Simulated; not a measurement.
# O6Sc4, LDA: a self-consistent calculation at fixed positions

Program: an electronic-structure code (development build), plane waves with its own PAW datasets. The cell is a known structure type with other elements put in, then strained and with its atoms displaced. It was generated, and needn't be a real material.

## Input

Lengths are in Å, energies in eV and positions fractional. Keys for the starting density, mixing and convergence are left out.

```yaml
crystal:
  lattice:
    - [5.446766, 0.013175, -0.002553]
    - [-2.711973, 4.725986, 0.004616]
    - [-2.721883, 1.574417, 4.951357]
  atoms:
    - { symbol: O, position: [0.549495, 0.751789, 0.741372] }
    - { symbol: O, position: [0.238872, 0.059301, 0.731296] }
    - { symbol: O, position: [0.935604, 0.438454, 0.759831] }
    - { symbol: O, position: [0.436694, 0.262984, 0.222497] }
    - { symbol: O, position: [0.741969, 0.937318, 0.251979] }
    - { symbol: O, position: [0.072978, 0.580668, 0.244949] }
    - { symbol: Sc, position: [0.330697, 0.642225, 0.039165] }
    - { symbol: Sc, position: [0.16434, 0.857412, 0.449327] }
    - { symbol: Sc, position: [0.652941, 0.34731, 0.959195] }
    - { symbol: Sc, position: [0.855885, 0.155357, 0.546165] }
kpoints:
  mp_grid: { grid: [4, 4, 4], shift: [0.0, 0.0, 0.0] }
magnetization:
  spin_polarized: false
scf:
  occupations: { method: fermi_dirac }
  lower_state_search: "off"
hamiltonian:
  pseudopotentials: { kind: paw }
  xc: lda
basis:
  ecutwfc: 420
```

## Result

- Free energy: -11707.5001 eV per cell, -1170.7500 eV per atom (its zero depends on the PAW datasets)
- Energy extrapolated to zero smearing: -11707.5001 eV per cell
- Valence electrons: 80
- k-points at the start of the run: 36
- Spin: not polarised

Electrons near each atom are the smooth valence density's integral over a sphere (radii in Å: O 0.95, Sc 1.40). The spheres may overlap, only waves up to 11 Å⁻¹ are summed, and the values aren't ionic charges.

| Atom | Electrons |
|---|---|
| O 1 | 5.65 |
| O 2 | 5.66 |
| O 3 | 5.66 |
| O 4 | 5.68 |
| O 5 | 5.64 |
| O 6 | 5.67 |
| Sc 7 | 9.91 |
| Sc 8 | 9.83 |
| Sc 9 | 9.84 |
| Sc 10 | 9.77 |

Long-wave Fourier components of the smooth valence density, as the integral over the cell of the density times exp(-iG·r), in electrons:

| h k l | d, Å | Re | Im |
|---|---|---|---|
| 0 0 1 | 4.949 | 0.71 | -0.12 |
| 1 0 0 | 4.507 | 0.36 | -1.72 |
| 0 1 0 | 4.507 | -0.21 | 0.03 |
| 1 -1 -1 | 4.492 | -0.14 | -0.71 |
| 0 1 1 | 3.993 | -13.9 | -0.92 |
| 1 0 -1 | 3.990 | -11.6 | -0.22 |
| 1 -1 0 | 3.975 | -12.9 | 0.25 |
| 1 0 1 | 2.920 | -16.5 | 0.58 |
| 0 1 -1 | 2.919 | -18.7 | -0.81 |
| 1 -1 -2 | 2.918 | -15.0 | 1.48 |
| 1 1 0 | 2.736 | 11.9 | 0.04 |
| 1 -2 -1 | 2.724 | 10.3 | -0.56 |
| 2 -1 -1 | 2.723 | 9.82 | -0.79 |
| 0 1 2 | 2.517 | -2.09 | -1.75 |

This state isn't known to be the ground state.
